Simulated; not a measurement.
# CuO4Pr2, PBE: a self-consistent calculation at fixed positions

Program: an electronic-structure code (development build), plane waves with its own PAW datasets. The cell is strained, with displaced atoms. It was generated, and needn't be a real material.

## Input

Lengths are in Å, energies in eV and positions fractional. Keys for the starting density, mixing and convergence are left out.

```yaml
crystal:
  lattice:
    - [-0.012984, 3.949408, 0.00848]
    - [3.949319, -0.012984, 0.028623]
    - [1.924043, 1.955139, -6.107959]
  atoms:
    - { symbol: Cu, position: [0.031456, 0.011323, 0.031298] }
    - { symbol: O, position: [0.449063, 0.95441, 0.991151] }
    - { symbol: O, position: [0.991033, 0.541246, 0.997467] }
    - { symbol: O, position: [0.76194, 0.233207, 0.444475] }
    - { symbol: O, position: [0.282318, 0.795431, 0.467165] }
    - { symbol: Pr, position: [0.303277, 0.330747, 0.330539] }
    - { symbol: Pr, position: [0.667514, 0.66698, 0.658] }
kpoints:
  mp_grid: { grid: [5, 5, 3], shift: [0.5, 0.5, 0.5] }
magnetization:
  spin_polarized: false
scf:
  occupations: { method: fermi_dirac }
  lower_state_search: "off"
hamiltonian:
  pseudopotentials: { kind: paw }
  xc: pbe
basis:
  ecutwfc: 420
```

## Result

- Free energy: -22767.8646 eV per cell, -3252.5521 eV per atom (its zero depends on the PAW datasets)
- Energy extrapolated to zero smearing: -22767.5145 eV per cell
- Valence electrons: 69
- k-points at the start of the run: 38
- Spin: not polarised

Electrons near each atom are the smooth valence density's integral over a sphere (radii in Å: Cu 1.40, O 0.95, Pr 1.40). The spheres may overlap, only waves up to 11 Å⁻¹ are summed, and the values aren't ionic charges.

| Atom | Electrons |
|---|---|
| Cu 1 | 19.64 |
| O 2 | 5.72 |
| O 3 | 5.57 |
| O 4 | 5.83 |
| O 5 | 5.82 |
| Pr 6 | 10.93 |
| Pr 7 | 10.52 |

Long-wave Fourier components of the smooth valence density, as its integral over the cell times exp(-iG·r), in electrons:

| h k l | d, Å | Re | Im |
|---|---|---|---|
| 0 0 1 | 6.126 | 7.21 | -6.54 |
| 0 1 0 | 3.775 | 10.4 | 1.36 |
| 1 0 0 | 3.764 | 9.03 | -4.89 |
| 1 0 1 | 3.754 | 7.96 | -8.39 |
| 0 1 1 | 3.743 | 5.20 | -2.05 |
| 0 0 2 | 3.063 | 24.9 | -0.54 |
| 0 1 -1 | 2.860 | 23.6 | 4.02 |
| 1 0 -1 | 2.845 | 24.5 | -0.34 |
| 1 0 2 | 2.833 | 20.6 | -8.29 |
| 0 1 2 | 2.819 | 25.2 | -1.57 |
| 1 -1 0 | 2.802 | 7.07 | -1.96 |
| 1 1 1 | 2.783 | 6.69 | -7.19 |
| 1 -1 1 | 2.555 | 9.02 | -4.52 |
| 1 1 0 | 2.547 | 8.20 | -7.32 |

This state isn't known to be the ground state.
